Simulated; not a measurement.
# NaBiF3, r2SCAN: a self-consistent calculation at fixed positions

Program: an electronic-structure code (development build), plane waves with its own PAW datasets. The cell is a known structure type with other elements put in, at an estimated volume, with no exact symmetry. It was generated, and needn't be a real material.

## Input

Lengths are in Å, energies in eV and positions fractional. Keys for the starting density, mixing and convergence are left out.

```yaml
crystal:
  lattice:
    - [3.98632614, 0.00753324, -0.066496]
    - [0.00753324, 3.95488908, 0.02243856]
    - [-0.066496, 0.02243856, 3.91408646]
  atoms:
    - { symbol: Na, position: [0.497154, 0.484716, 0.494701] }
    - { symbol: Bi, position: [0.985509, 0.056333, 0.042402] }
    - { symbol: F, position: [0.543241, 0.978601, 0.015304] }
    - { symbol: F, position: [0.977666, 0.521875, 0.971591] }
    - { symbol: F, position: [0.016704, 0.011241, 0.538924] }
kpoints:
  mp_grid: { grid: [5, 5, 5], shift: [0.5, 0.0, 0.0] }
magnetization:
  spin_polarized: false
scf:
  occupations: { method: methfessel_paxton, width: 0.0111 }
  lower_state_search: "off"
hamiltonian:
  pseudopotentials: { kind: paw }
  xc: r2scan
basis:
  ecutwfc: 500
```

## Result

- Free energy: -16322.2379 eV per cell, -3264.4476 eV per atom (its zero depends on the PAW datasets)
- Energy extrapolated to zero smearing: -16322.2379 eV per cell
- Valence electrons: 45
- k-points at the start of the run: 63
- Spin: not polarised

Electrons near each atom are the smooth valence density's integral over a sphere (radii in Å: Na 1.40, Bi 1.40, F 0.96). The spheres may overlap, only waves up to 11 Å⁻¹ are summed, and the values aren't ionic charges.

| Atom | Electrons |
|---|---|
| Na 1 | 8.39 |
| Bi 2 | 14.13 |
| F 3 | 6.97 |
| F 4 | 6.95 |
| F 5 | 6.95 |

Long-wave Fourier components of the smooth valence density, as its integral over the cell times exp(-iG·r), in electrons:

| h k l | d, Å | Re | Im |
|---|---|---|---|
| 1 0 0 | 3.985 | 8.83 | 2.53 |
| 0 1 0 | 3.955 | 8.09 | -2.94 |
| 0 0 1 | 3.912 | 8.35 | -0.94 |
| 1 0 -1 | 2.840 | 8.31 | 2.42 |
| 1 1 0 | 2.813 | 8.20 | -1.47 |
| 1 -1 0 | 2.801 | 8.46 | 3.00 |
| 0 1 1 | 2.797 | 7.32 | -1.81 |
| 0 1 -1 | 2.765 | 8.62 | 1.72 |
| 1 0 1 | 2.746 | 8.59 | 4.27 |
| 1 -1 -1 | 2.313 | -14.9 | 4.36 |
| 1 1 -1 | 2.301 | -13.8 | 0.20 |
| 1 1 1 | 2.267 | -14.0 | -1.62 |
| 1 -1 1 | 2.244 | -12.7 | 2.57 |
| 2 0 0 | 1.992 | 21.0 | -0.91 |

This state isn't known to be the ground state.
